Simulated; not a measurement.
# C6Sc2Al6, r2SCAN: a self-consistent calculation at fixed positions

Program: an electronic-structure code (development build), plane waves with its own PAW datasets. The cell is strained, with displaced atoms. It was generated, and needn't be a real material.

## Input

Lengths are in Å, energies in eV and positions fractional. Keys for the starting density, mixing and convergence are left out.

```yaml
crystal:
  lattice:
    - [3.436979, 0.026381, -0.130186]
    - [-1.695643, 2.911753, 0.174666]
    - [-0.650967, 0.632655, 17.322636]
  atoms:
    - { symbol: C, position: [0.329361, 0.63289, 0.258929] }
    - { symbol: C, position: [0.680807, 0.308297, 0.751438] }
    - { symbol: C, position: [0.333742, 0.669427, 0.592845] }
    - { symbol: C, position: [0.655653, 0.292918, 0.086874] }
    - { symbol: C, position: [0.31108, 0.661013, 0.906945] }
    - { symbol: C, position: [0.684507, 0.356708, 0.411068] }
    - { symbol: Sc, position: [0.974034, 0.963826, 0.002423] }
    - { symbol: Sc, position: [0.018341, 0.996354, 0.500424] }
    - { symbol: Al, position: [0.360241, 0.693688, 0.123356] }
    - { symbol: Al, position: [0.658838, 0.348633, 0.628306] }
    - { symbol: Al, position: [0.32862, 0.671909, 0.371157] }
    - { symbol: Al, position: [0.644195, 0.289194, 0.872395] }
    - { symbol: Al, position: [0.344543, 0.678699, 0.754554] }
    - { symbol: Al, position: [0.690655, 0.33179, 0.253686] }
kpoints:
  mp_grid: { grid: [6, 6, 1], shift: [0.5, 0.0, 0.0] }
magnetization:
  spin_polarized: false
scf:
  occupations: { method: fermi_dirac }
  lower_state_search: "off"
hamiltonian:
  pseudopotentials: { kind: paw }
  xc: r2scan
basis:
  ecutwfc: 500
```

## Result

- Free energy: -9038.0057 eV per cell, -645.5718 eV per atom (its zero depends on the PAW datasets)
- Energy extrapolated to zero smearing: -9037.9904 eV per cell
- Valence electrons: 64
- k-points at the start of the run: 18
- Spin: not polarised

Electrons near each atom are the smooth valence density's integral over a sphere (radii in Å: C 1.06, Sc 1.40, Al 1.40). The spheres may overlap, only waves up to 11 Å⁻¹ are summed, and the values aren't ionic charges.

| Atom | Electrons |
|---|---|
| C 1 | 4.07 |
| C 2 | 4.09 |
| C 3 | 3.86 |
| C 4 | 3.91 |
| C 5 | 3.86 |
| C 6 | 3.84 |
| Sc 7 | 9.62 |
| Sc 8 | 9.58 |
| Al 9 | 2.71 |
| Al 10 | 2.73 |
| Al 11 | 2.83 |
| Al 12 | 2.82 |
| Al 13 | 2.85 |
| Al 14 | 2.80 |

Long-wave Fourier components of the smooth valence density, as its integral over the cell times exp(-iG·r), in electrons:

| h k l | d, Å | Re | Im |
|---|---|---|---|
| 0 0 1 | 17.249 | -0.08 | 0.15 |
| 0 0 2 | 8.624 | 13.8 | 0.47 |
| 0 0 3 | 5.750 | 0.78 | -0.56 |
| 0 0 4 | 4.312 | 11.7 | -1.99 |
| 0 0 5 | 3.450 | -0.71 | -1.25 |
| 1 0 0 | 2.982 | 3.93 | 0.29 |
| 1 0 -1 | 2.953 | -0.09 | 1.59 |
| 1 -1 -1 | 2.941 | -0.70 | 1.49 |
| 1 -1 0 | 2.932 | 2.79 | -0.58 |
| 1 0 1 | 2.925 | -0.22 | 1.55 |
| 0 1 0 | 2.919 | 3.90 | 0.99 |
| 0 1 1 | 2.914 | 0.76 | 1.16 |
| 0 0 6 | 2.875 | -2.75 | 0.25 |
| 1 -1 -2 | 2.867 | 12.7 | -1.70 |

This state isn't known to be the ground state.
